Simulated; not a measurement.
# CaReBr6Ba2, PBE: a self-consistent calculation at fixed positions

Program: an electronic-structure code (development build), plane waves with its own PAW datasets. The cell is a known structure type with other elements put in, then strained and with its atoms displaced. It was generated, and needn't be a real material.

## Input

Lengths are in Å, energies in eV and positions fractional. Keys for the starting density, mixing and convergence are left out.

```yaml
crystal:
  lattice:
    - [0.033594, 4.939165, 5.072914]
    - [4.973089, 0.058856, 5.047652]
    - [5.107201, 5.048016, -0.075256]
  atoms:
    - { symbol: Ca, position: [0.495104, 0.504992, 0.501575] }
    - { symbol: Re, position: [0.995278, 0.986658, 0.009533] }
    - { symbol: Br, position: [0.747437, 0.24898, 0.25686] }
    - { symbol: Br, position: [0.241994, 0.763865, 0.235648] }
    - { symbol: Br, position: [0.255791, 0.748115, 0.747385] }
    - { symbol: Br, position: [0.75008, 0.259015, 0.75241] }
    - { symbol: Br, position: [0.250523, 0.263443, 0.752439] }
    - { symbol: Br, position: [0.759822, 0.743606, 0.263096] }
    - { symbol: Ba, position: [0.250668, 0.263053, 0.245556] }
    - { symbol: Ba, position: [0.749469, 0.747157, 0.76011] }
kpoints:
  mp_grid: { grid: [3, 3, 3], shift: [0.0, 0.0, 0.0] }
magnetization:
  spin_polarized: false
scf:
  occupations: { method: fermi_dirac }
  lower_state_search: "off"
hamiltonian:
  pseudopotentials: { kind: paw }
  xc: pbe
basis:
  ecutwfc: 420
```

## Result

- Free energy: -41291.1874 eV per cell, -4129.1187 eV per atom (its zero depends on the PAW datasets)
- Energy extrapolated to zero smearing: -41291.1038 eV per cell
- Valence electrons: 87
- k-points at the start of the run: 14
- Spin: not polarised

Electrons near each atom are the smooth valence density's integral over a sphere (radii in Å: Ca 1.40, Re 1.40, Br 1.40, Ba 1.40). The spheres may overlap, only waves up to 11 Å⁻¹ are summed, and the values aren't ionic charges.

| Atom | Electrons |
|---|---|
| Ca 1 | 9.12 |
| Re 2 | 13.93 |
| Br 3 | 6.27 |
| Br 4 | 6.38 |
| Br 5 | 6.30 |
| Br 6 | 6.30 |
| Br 7 | 6.24 |
| Br 8 | 6.32 |
| Ba 9 | 7.34 |
| Ba 10 | 7.34 |

Long-wave Fourier components of the smooth valence density, as its integral over the cell times exp(-iG·r), in electrons:

| h k l | d, Å | Re | Im |
|---|---|---|---|
| 0 0 1 | 5.928 | 4.95 | -0.65 |
| 1 1 1 | 5.813 | 5.13 | 0.77 |
| 1 0 0 | 5.757 | 4.65 | 0.13 |
| 0 1 0 | 5.720 | 3.06 | 1.35 |
| 1 1 0 | 5.097 | 17.3 | 1.87 |
| 0 1 1 | 5.021 | 17.2 | -0.42 |
| 1 0 1 | 4.962 | 17.2 | -1.67 |
| 1 0 -1 | 3.612 | 17.8 | 1.08 |
| 1 1 2 | 3.590 | 17.6 | -1.95 |
| 0 1 -1 | 3.572 | 17.6 | 1.95 |
| 1 2 1 | 3.542 | 17.4 | 0.73 |
| 2 1 1 | 3.539 | 17.5 | 1.23 |
| 1 -1 0 | 3.472 | 17.1 | -0.50 |
| 1 1 -1 | 3.096 | 2.32 | 1.44 |

This state isn't known to be the ground state.
